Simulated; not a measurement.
# Pb3La, r2SCANh: a self-consistent calculation at fixed positions

Program: an electronic-structure code (development build), plane waves with its own PAW datasets. The cell is strained, with displaced atoms. It was generated, and needn't be a real material.

## Input

Lengths are in Å, energies in eV and positions fractional. Keys for the starting density, mixing and convergence are left out.

```yaml
crystal:
  lattice:
    - [5.020358, -0.044587, -0.037131]
    - [-0.044587, 5.033028, 0.023578]
    - [-0.037131, 0.023578, 5.049958]
  atoms:
    - { symbol: Pb, position: [0.027003, 0.555268, 0.509108] }
    - { symbol: Pb, position: [0.513432, 0.953362, 0.467962] }
    - { symbol: Pb, position: [0.470632, 0.553132, 0.041165] }
    - { symbol: La, position: [0.045011, 0.976747, 0.010437] }
kpoints:
  mp_grid: { grid: [2, 2, 2], shift: [0, 0, 0] }
magnetization:
  spin_polarized: false
scf:
  occupations: { method: cold, width: 0.0181 }
hamiltonian:
  pseudopotentials: { kind: paw }
  xc: r2scanh
basis:
  ecutwfc: 500
```

## Result

The hybrid ran on the mesh above. Its free energy and density were then corrected to a 4×4×4 mesh, by adding the change that an r2SCAN run showed between the two meshes.

- Free energy: -42025.3910 eV per cell, -10506.3477 eV per atom (its zero depends on the PAW datasets)
- Valence electrons: 53
- k-points at the start of the run: 8
- Spin: not polarised

Electrons near each atom are the smooth valence density's integral over a sphere (radii in Å: Pb 1.40, La 1.40). The spheres may overlap, only waves up to 11 Å⁻¹ are summed, and the values aren't ionic charges.

| Atom | Electrons |
|---|---|
| Pb 1 | 12.07 |
| Pb 2 | 12.09 |
| Pb 3 | 12.11 |
| La 4 | 8.17 |

Long-wave Fourier components of the smooth valence density, as its integral over the cell times exp(-iG·r), in electrons:

| h k l | d, Å | Re | Im |
|---|---|---|---|
| 0 0 1 | 5.049 | -3.80 | -4.85 |
| 0 1 0 | 5.032 | -2.97 | 11.5 |
| 1 0 0 | 5.019 | -3.91 | -4.96 |
| 1 0 -1 | 3.586 | -3.35 | -6.41 |
| 1 -1 0 | 3.586 | -4.72 | 3.85 |
| 0 1 1 | 3.581 | -1.99 | -2.28 |
| 0 1 -1 | 3.548 | -4.23 | -1.51 |
| 1 0 1 | 3.534 | -3.92 | 1.88 |
| 1 1 0 | 3.523 | -2.57 | 0.57 |
| 1 -1 -1 | 2.947 | 22.1 | 1.48 |
| 1 -1 1 | 2.900 | 24.4 | -0.32 |
| 1 1 -1 | 2.894 | 24.5 | -2.63 |
| 1 1 1 | 2.884 | 22.8 | -4.61 |
| 0 0 2 | 2.525 | 19.7 | -1.76 |

This state isn't known to be the ground state.
